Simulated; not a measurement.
# Ni2SmP2, r2SCAN: a self-consistent calculation at fixed positions

Program: an electronic-structure code (development build), plane waves with its own PAW datasets. The cell matches entry 1538582 of the Crystallography Open Database, at 1.040 times its volume per atom.

## Input

Lengths are in Å, energies in eV and positions fractional. Keys for the starting density, mixing and convergence are left out.

```yaml
crystal:
  lattice:
    - [0.0, 3.970137, 0.0]
    - [3.970137, 0.0, 0.0]
    - [1.985068, 1.985068, -4.762847]
  atoms:
    - { symbol: Ni, position: [0.75, 0.25, 0.5] }
    - { symbol: Ni, position: [0.25, 0.75, 0.5] }
    - { symbol: Sm, position: [0.0, 0.0, 0.0] }
    - { symbol: P, position: [0.375, 0.375, 0.25] }
    - { symbol: P, position: [0.625, 0.625, 0.75] }
kpoints:
  mp_grid: { grid: [5, 5, 4], shift: [0.5, 0.5, 0.0] }
magnetization:
  spin_polarized: false
scf:
  occupations: { method: fermi_dirac, width: 0.0382 }
  lower_state_search: standard
hamiltonian:
  pseudopotentials: { kind: paw }
  xc: r2scan
basis:
  ecutwfc: 500
```

## Result

- Free energy: -21467.2229 eV per cell, -4293.4446 eV per atom (its zero depends on the PAW datasets)
- Energy extrapolated to zero smearing: -21467.2092 eV per cell
- Valence electrons: 62
- k-points at the start of the run: 51 (the crystal's symmetry wasn't imposed)
- Spin: not polarised

Electrons near each atom are the smooth valence density's integral over a sphere (radii in Å: Ni 1.38, Sm 1.40, P 1.39). The spheres may overlap, only waves up to 11 Å⁻¹ are summed, and the values aren't ionic charges.

| Atom | Electrons |
|---|---|
| Ni 1 | 17.99 |
| Ni 2 | 17.99 |
| Sm 3 | 13.77 |
| P 4 | 4.88 |
| P 5 | 4.88 |

Long-wave Fourier components of the smooth valence density, as its integral over the cell times exp(-iG·r), in electrons:

| h k l | d, Å | Re | Im |
|---|---|---|---|
| 0 0 1 | 4.763 | -19.9 | 0.00 |
| 0 1 0 | 3.665 | 6.74 | 0.00 |
| 1 0 0 | 3.665 | 6.74 | 0.00 |
| 0 1 1 | 3.665 | 6.74 | 0.00 |
| 1 0 1 | 3.665 | 6.74 | 0.00 |
| 1 -1 0 | 2.807 | -15.4 | 0.00 |
| 1 1 1 | 2.807 | -15.4 | 0.00 |
| 0 1 -1 | 2.480 | 8.48 | 0.00 |
| 1 0 -1 | 2.480 | 8.49 | 0.00 |
| 0 1 2 | 2.480 | 8.49 | 0.00 |
| 1 0 2 | 2.480 | 8.49 | 0.00 |
| 1 1 0 | 2.418 | 31.0 | 0.00 |
| 1 -1 1 | 2.418 | 31.0 | 0.00 |
| 1 -1 -1 | 2.418 | 31.0 | 0.00 |

This state isn't known to be the ground state.
